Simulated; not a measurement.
# B7Au4, r2SCAN: a self-consistent calculation at fixed positions

Program: an electronic-structure code (development build), plane waves with its own PAW datasets. The cell is a crystal's, with a point defect. It was generated, and needn't be a real material.

## Input

Lengths are in Å, energies in eV and positions fractional. Keys for the starting density, mixing and convergence are left out.

```yaml
crystal:
  lattice:
    - [4.71982, 2.912975, -0.08598]
    - [-3.030869, 5.625591, -0.088514]
    - [-0.023386, -0.07079, 3.464151]
  atoms:
    - { symbol: B, position: [0.145158, 0.255459, 0.527698] }
    - { symbol: B, position: [0.178915, 0.762693, 0.525966] }
    - { symbol: B, position: [0.665016, 0.002338, 0.503596] }
    - { symbol: B, position: [0.660067, 0.535104, 0.48221] }
    - { symbol: B, position: [0.355788, 0.00682, 0.50177] }
    - { symbol: B, position: [0.346812, 0.495311, 0.462872] }
    - { symbol: B, position: [0.8346, 0.270075, 0.499267] }
    - { symbol: Au, position: [0.006985, 0.018322, 0.012444] }
    - { symbol: Au, position: [0.00714, 0.493175, 0.969059] }
    - { symbol: Au, position: [0.496125, 0.251618, 0.01531] }
    - { symbol: Au, position: [0.496275, 0.742733, 0.992492] }
kpoints:
  mp_grid: { grid: [3, 3, 5], shift: [0.0, 0.0, 0.0] }
magnetization:
  spin_polarized: false
scf:
  occupations: { method: fermi_dirac }
  lower_state_search: "off"
hamiltonian:
  pseudopotentials: { kind: paw }
  xc: r2scan
basis:
  ecutwfc: 500
```

## Result

- Free energy: -53737.9270 eV per cell, -4885.2661 eV per atom (its zero depends on the PAW datasets)
- Energy extrapolated to zero smearing: -53737.8742 eV per cell
- Valence electrons: 97
- k-points at the start of the run: 23
- Spin: not polarised

Electrons near each atom are the smooth valence density's integral over a sphere (radii in Å: B 1.15, Au 1.40). The spheres may overlap, only waves up to 11 Å⁻¹ are summed, and the values aren't ionic charges.

| Atom | Electrons |
|---|---|
| B 1 | 3.08 |
| B 2 | 2.68 |
| B 3 | 2.73 |
| B 4 | 2.83 |
| B 5 | 3.05 |
| B 6 | 2.99 |
| B 7 | 3.01 |
| Au 8 | 17.95 |
| Au 9 | 17.98 |
| Au 10 | 18.04 |
| Au 11 | 18.04 |

Long-wave Fourier components of the smooth valence density, as its integral over the cell times exp(-iG·r), in electrons:

| h k l | d, Å | Re | Im |
|---|---|---|---|
| 0 1 0 | 6.377 | -1.19 | -4.87 |
| 1 0 0 | 5.535 | -1.64 | -3.94 |
| 1 1 0 | 4.306 | 1.93 | -3.99 |
| 1 -1 0 | 4.065 | -0.71 | 3.55 |
| 0 0 1 | 3.462 | 40.5 | 0.91 |
| 0 2 0 | 3.189 | 1.10 | -2.64 |
| 0 1 -1 | 3.077 | 1.20 | 2.22 |
| 0 1 1 | 3.009 | -2.14 | -3.16 |
| 1 0 -1 | 2.976 | 0.46 | -2.91 |
| 1 0 1 | 2.896 | 1.00 | 1.79 |
| 1 2 0 | 2.835 | 39.8 | 0.39 |
| 2 0 0 | 2.767 | 40.1 | -1.65 |
| 1 1 -1 | 2.755 | -1.71 | 2.54 |
| 1 -2 0 | 2.696 | 37.5 | 0.61 |

This state isn't known to be the ground state.
